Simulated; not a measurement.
# BiNCa3, a composed functional: a self-consistent calculation at fixed positions

Program: an electronic-structure code (development build), plane waves with its own PAW datasets. The cell is a known structure type with other elements put in, at an estimated volume. It was generated, and needn't be a real material.

## Input

Lengths are in Å, energies in eV and positions fractional. Keys for the starting density, mixing and convergence are left out.

```yaml
crystal:
  lattice:
    - [5.003021, 0.0, 0.0]
    - [0.0, 5.003021, 0.0]
    - [0.0, 0.0, 5.003021]
  atoms:
    - { symbol: Bi, position: [0.5, 0.5, 0.5] }
    - { symbol: "N", position: [0.0, 0.0, 0.0] }
    - { symbol: Ca, position: [0.0, 0.5, 0.5] }
    - { symbol: Ca, position: [0.5, 0.0, 0.5] }
    - { symbol: Ca, position: [0.5, 0.5, 0.0] }
kpoints:
  mp_grid: { grid: [2, 2, 2], shift: [0, 0, 0] }
magnetization:
  spin_polarized: false
scf:
  occupations: { method: fermi_dirac, width: 0.0805 }
hamiltonian:
  pseudopotentials: { kind: paw }
  xc: { exchange: pbesol, correlation: pbesol, exx: { coeff: 0.304 } }
basis:
  ecutwfc: 420
```

## Result

The hybrid ran on the mesh above. Its free energy and density were then corrected to a 4×4×4 mesh, by adding the change that a PBEsol run showed between the two meshes.

- Free energy: -18075.9596 eV per cell, -3615.1919 eV per atom (its zero depends on the PAW datasets)
- Valence electrons: 50
- k-points at the start of the run: 4
- Spin: not polarised

Electrons near each atom are the smooth valence density's integral over a sphere (radii in Å: Bi 1.40, N 1.02, Ca 1.40). The spheres may overlap, only waves up to 11 Å⁻¹ are summed, and the values aren't ionic charges.

| Atom | Electrons |
|---|---|
| Bi 1 | 13.91 |
| N 2 | 4.26 |
| Ca 3 | 8.78 |
| Ca 4 | 8.78 |
| Ca 5 | 8.78 |

Long-wave Fourier components of the smooth valence density, as its integral over the cell times exp(-iG·r), in electrons:

| h k l | d, Å | Re | Im |
|---|---|---|---|
| 0 0 1 | 5.003 | -14.9 | 0.00 |
| 0 1 0 | 5.003 | -14.9 | 0.00 |
| 1 0 0 | 5.003 | -14.9 | 0.00 |
| 0 1 1 | 3.538 | 7.15 | 0.00 |
| 0 1 -1 | 3.538 | 7.15 | 0.00 |
| 1 0 1 | 3.538 | 7.15 | 0.00 |
| 1 0 -1 | 3.538 | 7.15 | 0.00 |
| 1 1 0 | 3.538 | 7.15 | 0.00 |
| 1 -1 0 | 3.538 | 7.15 | 0.00 |
| 1 1 1 | 2.889 | 11.9 | 0.00 |
| 1 1 -1 | 2.889 | 11.9 | 0.00 |
| 1 -1 1 | 2.889 | 11.9 | 0.00 |
| 1 -1 -1 | 2.889 | 11.9 | 0.00 |
| 0 0 2 | 2.502 | 23.1 | 0.00 |

This state isn't known to be the ground state.
